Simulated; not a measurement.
# MnAgSb, r2SCAN: a self-consistent calculation at fixed positions

Program: an electronic-structure code (development build), plane waves with its own PAW datasets. The cell is a known structure type with other elements put in, then strained and with its atoms displaced. It was generated, and needn't be a real material.

## Input

Lengths are in Å, energies in eV and positions fractional. Keys for the starting density, mixing and convergence are left out.

```yaml
crystal:
  lattice:
    - [-0.000939, 3.15262, 3.152472]
    - [3.150089, -0.001176, 3.152709]
    - [3.150097, 3.152864, -0.001184]
  atoms:
    - { symbol: Mn, position: [0.27703, 0.229342, 0.253293] }
    - { symbol: Ag, position: [0.471425, 0.514817, 0.48743] }
    - { symbol: Sb, position: [0.000352, 0.976868, 0.985972] }
kpoints:
  mp_grid: { grid: [5, 5, 5], shift: [0.0, 0.0, 0.0] }
magnetization:
  spin_polarized: false
scf:
  occupations: { method: cold, width: 0.1596 }
  lower_state_search: "off"
hamiltonian:
  pseudopotentials: { kind: paw }
  xc: r2scan
basis:
  ecutwfc: 500
```

## Result

- Free energy: -18004.8186 eV per cell, -6001.6062 eV per atom (its zero depends on the PAW datasets)
- Energy extrapolated to zero smearing: -18004.8315 eV per cell
- Valence electrons: 49
- k-points at the start of the run: 63
- Spin: not polarised

Electrons near each atom are the smooth valence density's integral over a sphere (radii in Å: Mn 1.40, Ag 1.40, Sb 1.40). The spheres may overlap, only waves up to 11 Å⁻¹ are summed, and the values aren't ionic charges.

| Atom | Electrons |
|---|---|
| Mn 1 | 14.45 |
| Ag 2 | 18.08 |
| Sb 3 | 13.14 |

Long-wave Fourier components of the smooth valence density, as its integral over the cell times exp(-iG·r), in electrons:

| h k l | d, Å | Re | Im |
|---|---|---|---|
| 0 0 1 | 3.641 | -4.24 | -11.8 |
| 0 1 0 | 3.641 | -2.54 | -8.64 |
| 1 0 0 | 3.640 | -5.74 | -13.9 |
| 1 1 1 | 3.639 | -3.34 | 11.5 |
| 1 0 1 | 3.153 | 11.3 | 6.21 |
| 1 1 0 | 3.153 | 11.4 | 2.89 |
| 0 1 1 | 3.151 | 11.3 | 0.77 |
| 0 1 -1 | 2.230 | 24.3 | -0.02 |
| 2 1 1 | 2.229 | 23.6 | 2.85 |
| 1 -1 0 | 2.229 | 23.7 | -0.84 |
| 1 0 -1 | 2.229 | 24.3 | -0.87 |
| 1 1 2 | 2.228 | 23.9 | 3.72 |
| 1 2 1 | 2.228 | 24.0 | 3.70 |
| 1 -1 1 | 1.902 | -4.16 | -9.71 |

This state isn't known to be the ground state.
